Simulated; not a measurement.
# Fe5Ge4, PBE: a self-consistent calculation at fixed positions

Program: an electronic-structure code (development build), plane waves with its own PAW datasets. The system is an isolated atom, molecule or cluster in a periodic box.

## Input

Lengths are in Å, energies in eV and positions fractional. Keys for the starting density, mixing and convergence are left out.

```yaml
crystal:
  lattice:
    - [13.531606, 0.0, 0.0]
    - [0.0, 13.362303, 0.0]
    - [0.0, 0.0, 13.184579]
  atoms:
    - { symbol: Fe, position: [0.553579578, 0.664670199, 0.464489655] }
    - { symbol: Fe, position: [0.668865731, 0.534974374, 0.474350135] }
    - { symbol: Ge, position: [0.590670436, 0.590365911, 0.620493134] }
    - { symbol: Ge, position: [0.559392122, 0.54176145, 0.339849931] }
    - { symbol: Fe, position: [0.500450656, 0.500501008, 0.497730842] }
    - { symbol: Fe, position: [0.447319585, 0.335329801, 0.53266252] }
    - { symbol: Ge, position: [0.441898632, 0.45732071, 0.660150069] }
    - { symbol: Ge, position: [0.408529883, 0.408634433, 0.380075422] }
    - { symbol: Fe, position: [0.331134269, 0.465396761, 0.524132701] }
kpoints:
  mp_grid: { grid: [1, 1, 1], shift: [0.0, 0.0, 0.0] }
magnetization:
  spin_polarized: false
scf:
  occupations: { method: fermi_dirac }
  lower_state_search: "off"
hamiltonian:
  pseudopotentials: { kind: paw }
  xc: pbe
basis:
  ecutwfc: 420
```

## Result

- Free energy: -39565.7103 eV per cell, -4396.1900 eV per atom (its zero depends on the PAW datasets)
- Energy extrapolated to zero smearing: -39565.2176 eV per cell
- Valence electrons: 136
- k-points at the start of the run: 1
- Spin: not polarised

Electrons near each atom are the smooth valence density's integral over a sphere (radii in Å: Fe 1.40, Ge 1.40). The spheres may overlap, only waves up to 11 Å⁻¹ are summed, and the values aren't ionic charges.

| Atom | Electrons |
|---|---|
| Fe 1 | 15.63 |
| Fe 2 | 15.65 |
| Ge 3 | 13.00 |
| Ge 4 | 13.04 |
| Fe 5 | 16.37 |
| Fe 6 | 15.63 |
| Ge 7 | 12.99 |
| Ge 8 | 13.05 |
| Fe 9 | 15.63 |

Long-wave Fourier components of the smooth valence density, as its integral over the cell times exp(-iG·r), in electrons:

| h k l | d, Å | Re | Im |
|---|---|---|---|
| 1 0 0 | 13.532 | -109 | 0.17 |
| 0 1 0 | 13.362 | -112 | -0.06 |
| 0 0 1 | 13.185 | -112 | -0.61 |
| 1 1 0 | 9.508 | 63.2 | -0.08 |
| 1 -1 0 | 9.508 | 113 | -0.24 |
| 1 0 1 | 9.443 | 92.7 | 0.38 |
| 1 0 -1 | 9.443 | 83.7 | -0.53 |
| 0 1 1 | 9.385 | 93.0 | 0.54 |
| 0 1 -1 | 9.385 | 87.9 | -0.38 |
| 1 1 1 | 7.712 | -56.3 | -0.19 |
| 1 1 -1 | 7.712 | -41.4 | 0.15 |
| 1 -1 1 | 7.712 | -92.3 | -0.32 |
| 1 -1 -1 | 7.712 | -88.9 | 0.65 |
| 2 0 0 | 6.766 | 52.2 | -0.31 |

This state isn't known to be the ground state.
